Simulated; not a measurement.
# O3Co2Cs2, LDA: a self-consistent calculation at fixed positions

Program: an electronic-structure code (development build), plane waves with its own PAW datasets. The cell is a known structure type with other elements put in, at an estimated volume. It was generated, and needn't be a real material.

## Input

Lengths are in Å, energies in eV and positions fractional. Keys for the starting density, mixing and convergence are left out.

```yaml
crystal:
  lattice:
    - [2.93125498, 1.69236178, 4.66545783]
    - [-2.93125498, 1.69236178, 4.66545783]
    - [0.0, -3.38472257, 4.66545783]
  atoms:
    - { symbol: O, position: [0.0, 0.0, 0.5] }
    - { symbol: O, position: [0.5, 0.0, 0.0] }
    - { symbol: O, position: [0.0, 0.5, 0.0] }
    - { symbol: Co, position: [0.24013, 0.24013, 0.24013], spin: 3, spin_axis: [0.19317, -0.33458, 0.92236] }
    - { symbol: Co, position: [0.75987, 0.75987, 0.75987], spin: 3, spin_axis: [0.29029, 0.83801, -0.46203] }
    - { symbol: Cs, position: [0.0, 0.0, 0.0] }
    - { symbol: Cs, position: [0.5, 0.5, 0.5] }
kpoints:
  mp_grid: { grid: [4, 4, 4], shift: [0.5, 0.5, 0.5] }
magnetization:
  noncollinear: true
  spin_orbit: false
scf:
  occupations: { method: fermi_dirac }
hamiltonian:
  pseudopotentials: { kind: paw }
  xc: lda
basis:
  ecutwfc: 420
```

## Result

- Free energy: -22796.4581 eV per cell, -3256.6369 eV per atom (its zero depends on the PAW datasets)
- Energy extrapolated to zero smearing: -22796.3280 eV per cell
- Valence electrons: 70
- k-points at the start of the run: 10
- Spin: spinor wavefunctions
- Total spin moment of the cell: about (2.2, 2.3, 2.1) μB

Electrons near each atom are the smooth valence density's integral over a sphere (radii in Å: O 0.95, Co 1.39, Cs 1.40). The spheres may overlap, only waves up to 11 Å⁻¹ are summed, and the values aren't ionic charges. The spin moments are the program's own, under a smooth weight round each atom that overlaps its neighbours', so an atom can show some of a neighbour's spin and they needn't add up to the total.

| Atom | Electrons | Spin moment (x, y, z), μB |
|---|---|---|
| O 1 | 5.52 | 0.20, 0.20, 0.19 |
| O 2 | 5.52 | 0.20, 0.20, 0.19 |
| O 3 | 5.52 | 0.20, 0.20, 0.19 |
| Co 4 | 16.47 | 0.75, -0.05, 1.87 |
| Co 5 | 16.47 | 0.90, 1.78, -0.29 |
| Cs 6 | 6.72 | 0.00, 0.00, 0.00 |
| Cs 7 | 6.73 | 0.00, 0.00, 0.00 |

Long-wave Fourier components of the smooth valence density, as its integral over the cell times exp(-iG·r), in electrons:

| h k l | d, Å | Re | Im |
|---|---|---|---|
| 0 1 0 | 4.773 | 7.35 | 0.00 |
| 1 0 0 | 4.773 | 7.35 | 0.00 |
| 0 0 1 | 4.773 | 7.35 | 0.00 |
| 1 1 1 | 4.665 | -21.8 | 0.00 |
| 0 1 1 | 4.109 | -23.4 | 0.00 |
| 1 0 1 | 4.109 | -23.4 | 0.00 |
| 1 1 0 | 4.109 | -23.4 | 0.00 |
| 1 -1 0 | 2.931 | 25.9 | 0.00 |
| 0 1 -1 | 2.931 | 25.9 | 0.00 |
| 1 0 -1 | 2.931 | 25.9 | 0.00 |
| 1 2 1 | 2.881 | 24.8 | 0.00 |
| 2 1 1 | 2.881 | 24.8 | 0.00 |
| 1 1 2 | 2.881 | 24.8 | 0.00 |
| 1 -1 1 | 2.498 | -10.2 | 0.00 |

This state isn't known to be the ground state.
